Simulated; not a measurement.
# F6SnCuGa2CaAl2, PBE: a self-consistent calculation at fixed positions

Program: an electronic-structure code (development build), plane waves with its own PAW datasets. The cell is a stack of two films. It was generated, and needn't be a real material.

## Input

Lengths are in Å, energies in eV and positions fractional. Keys for the starting density, mixing and convergence are left out.

```yaml
crystal:
  lattice:
    - [4.599822, 0.047636, 0.046828]
    - [2.31891, 5.493518, 0.135056]
    - [0.0839, 0.176721, 8.338488]
  atoms:
    - { symbol: F, position: [0.925202, 0.436454, 0.016904] }
    - { symbol: F, position: [0.005231, 0.806308, 0.287306] }
    - { symbol: F, position: [0.511454, 0.323705, 0.204681] }
    - { symbol: F, position: [0.368897, 0.921116, 0.092311] }
    - { symbol: Sn, position: [0.925184, 0.130134, 0.147891] }
    - { symbol: Cu, position: [0.222626, 0.51142, 0.390535] }
    - { symbol: F, position: [0.437251, 0.674689, 0.470394] }
    - { symbol: F, position: [0.050467, 0.304032, 0.330443] }
    - { symbol: Ga, position: [0.283848, 0.632458, 0.925672] }
    - { symbol: Ga, position: [0.532712, 0.007509, 0.56299] }
    - { symbol: Ca, position: [0.852838, 0.351168, 0.744746] }
    - { symbol: Al, position: [0.154708, 0.74833, 0.6757] }
    - { symbol: Al, position: [0.645861, 0.861781, 0.891587] }
kpoints:
  mp_grid: { grid: [4, 4, 2], shift: [0.5, 0.5, 0.0] }
magnetization:
  spin_polarized: false
scf:
  occupations: { method: fermi_dirac }
  lower_state_search: "off"
hamiltonian:
  pseudopotentials: { kind: paw }
  xc: pbe
basis:
  ecutwfc: 420
```

## Result

- Free energy: -27955.1019 eV per cell, -2150.3925 eV per atom (its zero depends on the PAW datasets)
- Energy extrapolated to zero smearing: -27955.0249 eV per cell
- Valence electrons: 117
- k-points at the start of the run: 16
- Spin: not polarised

Electrons near each atom are the smooth valence density's integral over a sphere (radii in Å: F 0.96, Sn 1.40, Cu 1.40, Ga 1.40, Ca 1.40, Al 1.40). The spheres may overlap, only waves up to 11 Å⁻¹ are summed, and the values aren't ionic charges.

| Atom | Electrons |
|---|---|
| F 1 | 6.71 |
| F 2 | 6.76 |
| F 3 | 6.80 |
| F 4 | 6.75 |
| Sn 5 | 12.75 |
| Cu 6 | 19.59 |
| F 7 | 6.73 |
| F 8 | 6.76 |
| Ga 9 | 12.10 |
| Ga 10 | 11.73 |
| Ca 11 | 8.42 |
| Al 12 | 2.25 |
| Al 13 | 2.05 |

Long-wave Fourier components of the smooth valence density, as its integral over the cell times exp(-iG·r), in electrons:

| h k l | d, Å | Re | Im |
|---|---|---|---|
| 0 0 1 | 8.332 | -3.52 | -23.6 |
| 0 1 0 | 5.466 | -15.4 | -1.88 |
| 0 1 1 | 4.659 | -4.39 | -0.68 |
| 0 1 -1 | 4.486 | 10.2 | -5.45 |
| 1 1 0 | 4.259 | 9.57 | 6.48 |
| 1 0 0 | 4.219 | 5.02 | -19.8 |
| 0 0 2 | 4.166 | 6.39 | 7.13 |
| 1 1 1 | 3.847 | 26.7 | -20.7 |
| 1 0 1 | 3.768 | -0.76 | -4.45 |
| 1 0 -1 | 3.761 | 22.5 | 18.7 |
| 1 1 -1 | 3.740 | 3.27 | -9.47 |
| 0 1 2 | 3.381 | -16.3 | -19.6 |
| 0 1 -2 | 3.249 | 11.6 | 51.2 |
| 1 1 2 | 3.031 | -27.8 | 0.71 |

This state isn't known to be the ground state.
